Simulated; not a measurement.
# F6CoSn, r2SCAN: a self-consistent calculation at fixed positions

Program: an electronic-structure code (development build), plane waves with its own PAW datasets. The cell is strained, with displaced atoms. It was generated, and needn't be a real material.

## Input

Lengths are in Å, energies in eV and positions fractional. Keys for the starting density, mixing and convergence are left out.

```yaml
crystal:
  lattice:
    - [5.07468, 0.021596, -0.003644]
    - [-2.518637, 4.382933, 0.002153]
    - [-0.015716, -2.92881, 4.556532]
  atoms:
    - { symbol: F, position: [0.411815, 0.191155, 0.198099] }
    - { symbol: F, position: [0.977563, 0.377623, 0.266708] }
    - { symbol: F, position: [0.809774, 0.739835, 0.222503] }
    - { symbol: F, position: [0.503154, 0.695236, 0.733481] }
    - { symbol: F, position: [0.933679, 0.569155, 0.759704] }
    - { symbol: F, position: [0.208669, 0.213226, 0.753418] }
    - { symbol: Co, position: [0.471843, 0.966541, 0.482714] }
    - { symbol: Sn, position: [0.998483, 0.015156, 0.020953] }
kpoints:
  mp_grid: { grid: [4, 5, 4], shift: [0.0, 0.5, 0.0] }
magnetization:
  spin_polarized: false
scf:
  occupations: { method: fermi_dirac }
  lower_state_search: "off"
hamiltonian:
  pseudopotentials: { kind: paw }
  xc: r2scan
basis:
  ecutwfc: 500
```

## Result

- Free energy: -16024.4339 eV per cell, -2003.0542 eV per atom (its zero depends on the PAW datasets)
- Energy extrapolated to zero smearing: -16024.3239 eV per cell
- Valence electrons: 73
- k-points at the start of the run: 42
- Spin: not polarised

Electrons near each atom are the smooth valence density's integral over a sphere (radii in Å: F 0.96, Co 1.39, Sn 1.40). The spheres may overlap, only waves up to 11 Å⁻¹ are summed, and the values aren't ionic charges.

| Atom | Electrons |
|---|---|
| F 1 | 6.78 |
| F 2 | 6.84 |
| F 3 | 6.71 |
| F 4 | 6.65 |
| F 5 | 6.78 |
| F 6 | 6.67 |
| Co 7 | 15.44 |
| Sn 8 | 13.38 |

Long-wave Fourier components of the smooth valence density, as the integral over the cell of the density times exp(-iG·r), in electrons:

| h k l | d, Å | Re | Im |
|---|---|---|---|
| 0 0 1 | 4.557 | -1.67 | -2.41 |
| 1 0 0 | 4.196 | 0.34 | -2.32 |
| 0 1 -1 | 4.183 | 3.08 | 1.65 |
| 1 -1 0 | 4.171 | 2.02 | -2.37 |
| 1 0 -1 | 3.708 | 15.0 | 4.30 |
| 0 1 0 | 3.696 | 13.7 | 0.56 |
| 1 -1 1 | 3.685 | 18.1 | -0.28 |
| 1 0 1 | 2.700 | 23.5 | 0.39 |
| 0 1 -2 | 2.697 | 26.1 | 3.72 |
| 1 -1 -1 | 2.696 | 25.0 | -5.20 |
| 1 1 -1 | 2.546 | 8.23 | 1.87 |
| 2 -1 0 | 2.537 | 12.2 | -2.18 |
| 1 -2 1 | 2.527 | 2.56 | 2.19 |
| 1 0 -2 | 2.325 | -8.37 | -2.32 |

This state isn't known to be the ground state. Spin polarisation was switched off, and a magnetic state may lie much lower.
